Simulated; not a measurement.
# O6Sr2CuTe, PBE: a self-consistent calculation at fixed positions

Program: an electronic-structure code (development build), plane waves with its own PAW datasets. The cell matches entry 1521260 of the Crystallography Open Database, at 1.038 times its volume per atom.

## Input

Lengths are in Å, energies in eV and positions fractional. Keys for the starting density, mixing and convergence are left out.

```yaml
crystal:
  lattice:
    - [-2.7492711, 2.7492711, 4.28600369]
    - [2.7492711, -2.7492711, 4.28600369]
    - [2.7492711, 2.7492711, -4.28600369]
  atoms:
    - { symbol: O, position: [0.206, 0.297, 0.503] }
    - { symbol: O, position: [0.297, 0.794, 0.091] }
    - { symbol: O, position: [0.794, 0.703, 0.497] }
    - { symbol: O, position: [0.703, 0.206, 0.909] }
    - { symbol: O, position: [0.28, 0.28, 0.0] }
    - { symbol: O, position: [0.72, 0.72, 0.0] }
    - { symbol: Sr, position: [0.75, 0.25, 0.5] }
    - { symbol: Sr, position: [0.25, 0.75, 0.5] }
    - { symbol: Cu, position: [0.0, 0.0, 0.0] }
    - { symbol: Te, position: [0.5, 0.5, 0.0] }
kpoints:
  mp_grid: { grid: [4, 4, 5], shift: [0.5, 0.5, 0.0] }
magnetization:
  spin_polarized: true
scf:
  occupations: { method: fermi_dirac }
hamiltonian:
  pseudopotentials: { kind: paw }
  xc: pbe
basis:
  ecutwfc: 420
```

## Result

- Free energy: -24100.9129 eV per cell, -2410.0913 eV per atom (its zero depends on the PAW datasets)
- Energy extrapolated to zero smearing: -24100.9011 eV per cell
- Valence electrons: 91
- k-points at the start of the run: 40
- Spin: collinear
- Total spin moment of the cell: about 0.9 μB

Electrons near each atom are the smooth valence density's integral over a sphere (radii in Å: O 0.95, Sr 1.40, Cu 1.40, Te 1.40). The spheres may overlap, only waves up to 11 Å⁻¹ are summed, and the values aren't ionic charges. The spin moments are the program's own, from other spheres that don't overlap.

| Atom | Electrons | Spin moment, μB |
|---|---|---|
| O 1 | 5.72 | 0.07 |
| O 2 | 5.72 | 0.07 |
| O 3 | 5.72 | 0.07 |
| O 4 | 5.72 | 0.07 |
| O 5 | 5.74 | 0.03 |
| O 6 | 5.74 | 0.03 |
| Sr 7 | 8.04 | 0.00 |
| Sr 8 | 8.04 | 0.00 |
| Cu 9 | 18.75 | 0.59 |
| Te 10 | 15.34 | 0.01 |

Long-wave Fourier components of the smooth valence density, as its integral over the cell times exp(-iG·r), in electrons:

| h k l | d, Å | Re | Im |
|---|---|---|---|
| 0 1 0 | 4.628 | 2.32 | 0.00 |
| 0 1 -1 | 4.628 | 2.32 | 0.00 |
| 1 0 0 | 4.628 | 2.32 | 0.00 |
| 1 0 -1 | 4.628 | 2.32 | 0.00 |
| 1 1 -1 | 4.286 | 26.3 | 0.00 |
| 0 0 1 | 3.888 | 23.4 | 0.00 |
| 1 -1 0 | 3.888 | 23.4 | 0.00 |
| 0 2 -1 | 2.880 | 22.1 | 0.00 |
| 1 1 0 | 2.880 | 22.1 | 0.00 |
| 1 1 -2 | 2.880 | 22.1 | 0.00 |
| 2 0 -1 | 2.880 | 22.1 | 0.00 |
| 1 -1 1 | 2.749 | 24.9 | 0.00 |
| 1 -1 -1 | 2.749 | 24.9 | 0.00 |
| 1 2 -2 | 2.535 | 9.54 | 0.00 |

This state isn't known to be the ground state.
